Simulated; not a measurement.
# YAl2Ge2, HSE06 with spin-orbit coupling: a self-consistent calculation at fixed positions

Program: an electronic-structure code (development build), plane waves with its own PAW datasets. The cell is a known structure type with other elements put in, at an estimated volume. It was generated, and needn't be a real material.

## Input

Lengths are in Å, energies in eV and positions fractional. Keys for the starting density, mixing and convergence are left out.

```yaml
crystal:
  lattice:
    - [4.157351, 0.0, 0.0]
    - [-2.078676, 3.600376, 0.0]
    - [0.0, 0.0, 7.144822]
  atoms:
    - { symbol: "Y", position: [0.0, 0.0, 0.0] }
    - { symbol: Al, position: [0.3333, 0.6667, 0.6293] }
    - { symbol: Al, position: [0.6667, 0.3333, 0.3707] }
    - { symbol: Ge, position: [0.3333, 0.6667, 0.26217] }
    - { symbol: Ge, position: [0.6667, 0.3333, 0.73783] }
kpoints:
  mp_grid: { grid: [3, 3, 2], shift: [0, 0, 0] }
magnetization:
  noncollinear: true
  spin_orbit: true
scf:
  occupations: { method: fermi_dirac }
hamiltonian:
  pseudopotentials: { kind: paw_fr }
  xc: hse06
basis:
  ecutwfc: 420
```

## Result

The hybrid ran on the mesh above. Its free energy and density were then corrected to a 5×5×3 mesh, by adding the change that a PBE run showed between the two meshes.

- Free energy: -13518.4707 eV per cell, -2703.6941 eV per atom (its zero depends on the PAW datasets)
- Valence electrons: 45
- k-points at the start of the run: 8
- Spin: spinor wavefunctions, with every site's spin moment under 0.01 μB

Electrons near each atom are the smooth valence density's integral over a sphere (radii in Å: Y 1.40, Al 1.40, Ge 1.40). The spheres may overlap, only waves up to 11 Å⁻¹ are summed, and the values aren't ionic charges.

| Atom | Electrons |
|---|---|
| Y 1 | 8.81 |
| Al 2 | 2.16 |
| Al 3 | 2.16 |
| Ge 4 | 13.24 |
| Ge 5 | 13.24 |

Long-wave Fourier components of the smooth valence density, as its integral over the cell times exp(-iG·r), in electrons:

| h k l | d, Å | Re | Im |
|---|---|---|---|
| 0 0 1 | 7.145 | 4.24 | 0.00 |
| 0 1 0 | 3.600 | -5.36 | 0.00 |
| 1 0 0 | 3.600 | -5.36 | 0.00 |
| 1 -1 0 | 3.600 | -5.37 | 0.00 |
| 0 0 2 | 3.572 | -15.1 | 0.00 |
| 0 1 1 | 3.215 | 23.4 | 0.00 |
| 0 1 -1 | 3.215 | -9.93 | 0.00 |
| 1 0 1 | 3.215 | -9.93 | 0.00 |
| 1 0 -1 | 3.215 | 23.4 | 0.00 |
| 1 -1 1 | 3.215 | 23.4 | 0.00 |
| 1 -1 -1 | 3.215 | -9.93 | 0.00 |
| 0 1 2 | 2.536 | 10.7 | 0.00 |
| 0 1 -2 | 2.536 | 14.9 | 0.00 |
| 1 0 2 | 2.536 | 14.9 | 0.00 |

This state isn't known to be the ground state.
